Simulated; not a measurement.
# B3BiO6, PBE: a self-consistent calculation at fixed positions

Program: an electronic-structure code (development build), plane waves with its own PAW datasets. The cell is strained, with displaced atoms. It was generated, and needn't be a real material.

## Input

Lengths are in Å, energies in eV and positions fractional. Keys for the starting density, mixing and convergence are left out.

```yaml
crystal:
  lattice:
    - [3.825114, 2.650958, -0.082498]
    - [3.630033, -2.372929, -0.103705]
    - [1.99984, 0.041844, -6.545374]
  atoms:
    - { symbol: B, position: [0.70818, 0.28379, 0.512661] }
    - { symbol: B, position: [0.31618, 0.188526, 0.295296] }
    - { symbol: B, position: [0.814395, 0.708712, 0.683282] }
    - { symbol: Bi, position: [0.013576, 0.019188, 0.98076] }
    - { symbol: O, position: [0.378212, 0.280239, 0.456319] }
    - { symbol: O, position: [0.657956, 0.615705, 0.570512] }
    - { symbol: O, position: [0.490311, 0.092313, 0.110333] }
    - { symbol: O, position: [0.912418, 0.478095, 0.864882] }
    - { symbol: O, position: [0.77618, 0.02463, 0.712194] }
    - { symbol: O, position: [0.981283, 0.226437, 0.313742] }
kpoints:
  mp_grid: { grid: [4, 5, 3], shift: [0.5, 0.0, 0.0] }
magnetization:
  spin_polarized: false
scf:
  occupations: { method: gaussian, width: 0.0383 }
  lower_state_search: "off"
hamiltonian:
  pseudopotentials: { kind: paw }
  xc: pbe
basis:
  ecutwfc: 420
```

## Result

- Free energy: -16273.0530 eV per cell, -1627.3053 eV per atom (its zero depends on the PAW datasets)
- Energy extrapolated to zero smearing: -16273.0530 eV per cell
- Valence electrons: 60
- k-points at the start of the run: 30
- Spin: not polarised

Electrons near each atom are the smooth valence density's integral over a sphere (radii in Å: B 1.15, Bi 1.40, O 0.95). The spheres may overlap, only waves up to 11 Å⁻¹ are summed, and the values aren't ionic charges.

| Atom | Electrons |
|---|---|
| B 1 | 3.82 |
| B 2 | 4.79 |
| B 3 | 4.95 |
| Bi 4 | 12.90 |
| O 5 | 5.83 |
| O 6 | 5.92 |
| O 7 | 5.80 |
| O 8 | 5.96 |
| O 9 | 5.96 |
| O 10 | 5.81 |

Long-wave Fourier components of the smooth valence density, as the integral over the cell of the density times exp(-iG·r), in electrons:

| h k l | d, Å | Re | Im |
|---|---|---|---|
| 0 0 1 | 6.493 | 2.46 | 3.31 |
| 1 0 0 | 4.241 | 8.35 | 9.71 |
| 0 1 0 | 3.949 | 9.76 | -13.6 |
| 1 0 1 | 3.886 | 0.73 | 1.95 |
| 0 1 1 | 3.692 | 2.10 | -2.05 |
| 1 1 1 | 3.618 | 3.39 | 0.92 |
| 1 1 0 | 3.530 | -1.32 | -3.04 |
| 1 0 -1 | 3.290 | 22.2 | -6.74 |
| 0 0 2 | 3.247 | 7.35 | 1.63 |
| 0 1 -1 | 3.126 | 19.9 | 4.45 |
| 1 1 2 | 2.887 | 9.94 | 0.47 |
| 1 0 2 | 2.837 | 2.89 | 7.83 |
| 0 1 2 | 2.773 | 7.59 | -5.22 |
| 1 1 -1 | 2.757 | 5.20 | -2.11 |

This state isn't known to be the ground state.
